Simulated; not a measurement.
# Pt6Cd4As2, r2SCAN: a self-consistent calculation at fixed positions

Program: an electronic-structure code (development build), plane waves with its own PAW datasets. The cell is a known structure type with other elements put in, at an estimated volume, with no exact symmetry. It was generated, and needn't be a real material.

## Input

Lengths are in Å, energies in eV and positions fractional. Keys for the starting density, mixing and convergence are left out.

```yaml
crystal:
  lattice:
    - [5.79913, 3.23690059, 0.03775579]
    - [5.90875566, -3.42635438, 0.02432136]
    - [-0.03040799, -0.0113737, -5.65946244]
  atoms:
    - { symbol: Pt, position: [0.946691, 0.050362, 0.9793] }
    - { symbol: Pt, position: [0.056758, 0.942868, 0.46184] }
    - { symbol: Cd, position: [0.659065, 0.987116, 0.696474] }
    - { symbol: Cd, position: [0.349508, 0.00753, 0.183292] }
    - { symbol: Cd, position: [0.023496, 0.349777, 0.688493] }
    - { symbol: Cd, position: [0.979675, 0.657638, 0.198058] }
    - { symbol: As, position: [0.29876, 0.702448, 0.785471] }
    - { symbol: As, position: [0.699605, 0.301875, 0.298807] }
    - { symbol: Pt, position: [0.421305, 0.343735, 0.01741] }
    - { symbol: Pt, position: [0.577054, 0.671596, 0.486832] }
    - { symbol: Pt, position: [0.680085, 0.564073, 0.001472] }
    - { symbol: Pt, position: [0.32981, 0.425175, 0.493914] }
kpoints:
  mp_grid: { grid: [3, 3, 3], shift: [0.0, 0.0, 0.5] }
magnetization:
  spin_polarized: false
scf:
  occupations: { method: fermi_dirac, width: 0.0174 }
  lower_state_search: "off"
hamiltonian:
  pseudopotentials: { kind: paw }
  xc: r2scan
basis:
  ecutwfc: 500
```

## Result

- Free energy: -118025.5834 eV per cell, -9835.4653 eV per atom (its zero depends on the PAW datasets)
- Energy extrapolated to zero smearing: -118025.5770 eV per cell
- Valence electrons: 218
- k-points at the start of the run: 14
- Spin: not polarised

Electrons near each atom are the smooth valence density's integral over a sphere (radii in Å: Pt 1.40, Cd 1.40, As 1.40). The spheres may overlap, only waves up to 11 Å⁻¹ are summed, and the values aren't ionic charges.

| Atom | Electrons |
|---|---|
| Pt 1 | 17.10 |
| Pt 2 | 17.13 |
| Cd 3 | 18.79 |
| Cd 4 | 18.84 |
| Cd 5 | 18.82 |
| Cd 6 | 18.89 |
| As 7 | 14.56 |
| As 8 | 14.75 |
| Pt 9 | 17.19 |
| Pt 10 | 17.16 |
| Pt 11 | 17.18 |
| Pt 12 | 17.22 |

Long-wave Fourier components of the smooth valence density, as its integral over the cell times exp(-iG·r), in electrons:

| h k l | d, Å | Re | Im |
|---|---|---|---|
| 0 1 0 | 5.872 | -7.75 | 1.63 |
| 1 1 0 | 5.851 | 14.5 | 1.05 |
| 1 0 0 | 5.709 | -5.21 | 0.13 |
| 0 0 1 | 5.659 | -0.41 | -4.94 |
| 1 1 -1 | 4.090 | 1.21 | 0.91 |
| 0 1 -1 | 4.078 | -1.00 | -7.15 |
| 0 1 1 | 4.071 | 3.55 | -5.41 |
| 1 1 1 | 4.046 | -0.02 | -2.92 |
| 1 0 -1 | 4.037 | 0.67 | 5.22 |
| 1 0 1 | 4.001 | -1.23 | 7.72 |
| 1 2 0 | 3.415 | 20.1 | -0.36 |
| 1 -1 0 | 3.330 | 12.7 | -0.58 |
| 2 1 0 | 3.319 | 15.8 | 0.33 |
| 0 2 0 | 2.936 | 21.2 | 4.37 |

This state isn't known to be the ground state.
